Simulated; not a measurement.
# N2Sm4S3, PBE +U: a self-consistent calculation at fixed positions

Program: an electronic-structure code (development build), plane waves with its own PAW datasets. The cell is strained, with displaced atoms. It was generated, and needn't be a real material.

## Input

Lengths are in Å, energies in eV and positions fractional. Keys for the starting density, mixing and convergence are left out.

```yaml
crystal:
  lattice:
    - [0.071667, 3.851991, -0.04136]
    - [6.839811, -1.805379, 0.055544]
    - [0.162604, 2.011354, -7.649043]
  atoms:
    - { symbol: "N", position: [0.301228, 0.9321, 0.357672] }
    - { symbol: "N", position: [0.695627, 0.070161, 0.640691] }
    - { symbol: Sm, position: [0.291201, 0.734348, 0.143932] }
    - { symbol: Sm, position: [0.695582, 0.268873, 0.860124] }
    - { symbol: S, position: [0.397635, 0.560418, 0.776539] }
    - { symbol: S, position: [0.609249, 0.443812, 0.216497] }
    - { symbol: S, position: [0.978745, 0.996591, 0.000278] }
    - { symbol: Sm, position: [0.110005, 0.864301, 0.645031] }
    - { symbol: Sm, position: [0.897339, 0.141856, 0.348523] }
kpoints:
  mp_grid: { grid: [5, 3, 3], shift: [0.0, 0.0, 0.5] }
magnetization:
  spin_polarized: true
scf:
  occupations: { method: gaussian, width: 0.0412 }
hamiltonian:
  pseudopotentials: { kind: paw }
  xc: pbe
  hubbard:
    projectors: all-electron-ortho-atomic
    sites: [{ species: Sm, l: f, u: 3.7, j: 0.94 }]
basis:
  ecutwfc: 420
```

## Result

- Free energy: -36465.7597 eV per cell, -4051.7511 eV per atom (its zero depends on the PAW datasets)
- Energy extrapolated to zero smearing: -36465.7597 eV per cell
- Valence electrons: 92
- k-points at the start of the run: 23
- Spin: collinear
- Total spin moment of the cell: about 20.0 μB

Electrons near each atom are the smooth valence density's integral over a sphere (radii in Å: N 1.02, Sm 1.40, S 1.32). The spheres may overlap, only waves up to 11 Å⁻¹ are summed, and the values aren't ionic charges. The spin moments are the program's own, from other spheres that don't overlap.

| Atom | Electrons | Spin moment, μB |
|---|---|---|
| N 1 | 4.91 | -0.13 |
| N 2 | 4.88 | -0.14 |
| Sm 3 | 13.76 | 4.83 |
| Sm 4 | 13.72 | 4.86 |
| S 5 | 5.36 | -0.06 |
| S 6 | 5.38 | -0.06 |
| S 7 | 5.47 | -0.06 |
| Sm 8 | 13.75 | 4.85 |
| Sm 9 | 13.72 | 4.88 |

Long-wave Fourier components of the smooth valence density, as its integral over the cell times exp(-iG·r), in electrons:

| h k l | d, Å | Re | Im |
|---|---|---|---|
| 0 0 1 | 7.628 | 2.15 | -0.55 |
| 0 1 0 | 6.872 | 18.9 | -0.12 |
| 0 1 1 | 5.133 | -9.89 | -0.37 |
| 0 1 -1 | 5.078 | -17.1 | -0.11 |
| 0 0 2 | 3.814 | -15.5 | -0.49 |
| 1 0 1 | 3.655 | -15.8 | -0.13 |
| 1 0 0 | 3.614 | 5.09 | -0.06 |
| 1 -1 1 | 3.585 | 7.57 | 0.34 |
| 1 -1 0 | 3.556 | -16.3 | -0.69 |
| 0 2 0 | 3.436 | -8.86 | 0.46 |
| 0 1 2 | 3.350 | 32.5 | -0.27 |
| 0 1 -2 | 3.319 | -24.0 | 0.45 |
| 0 2 1 | 3.146 | -17.6 | 0.77 |
| 0 2 -1 | 3.120 | 0.55 | -0.47 |

This state isn't known to be the ground state. An open f shell has many self-consistent states, and a run often ends in a higher one.
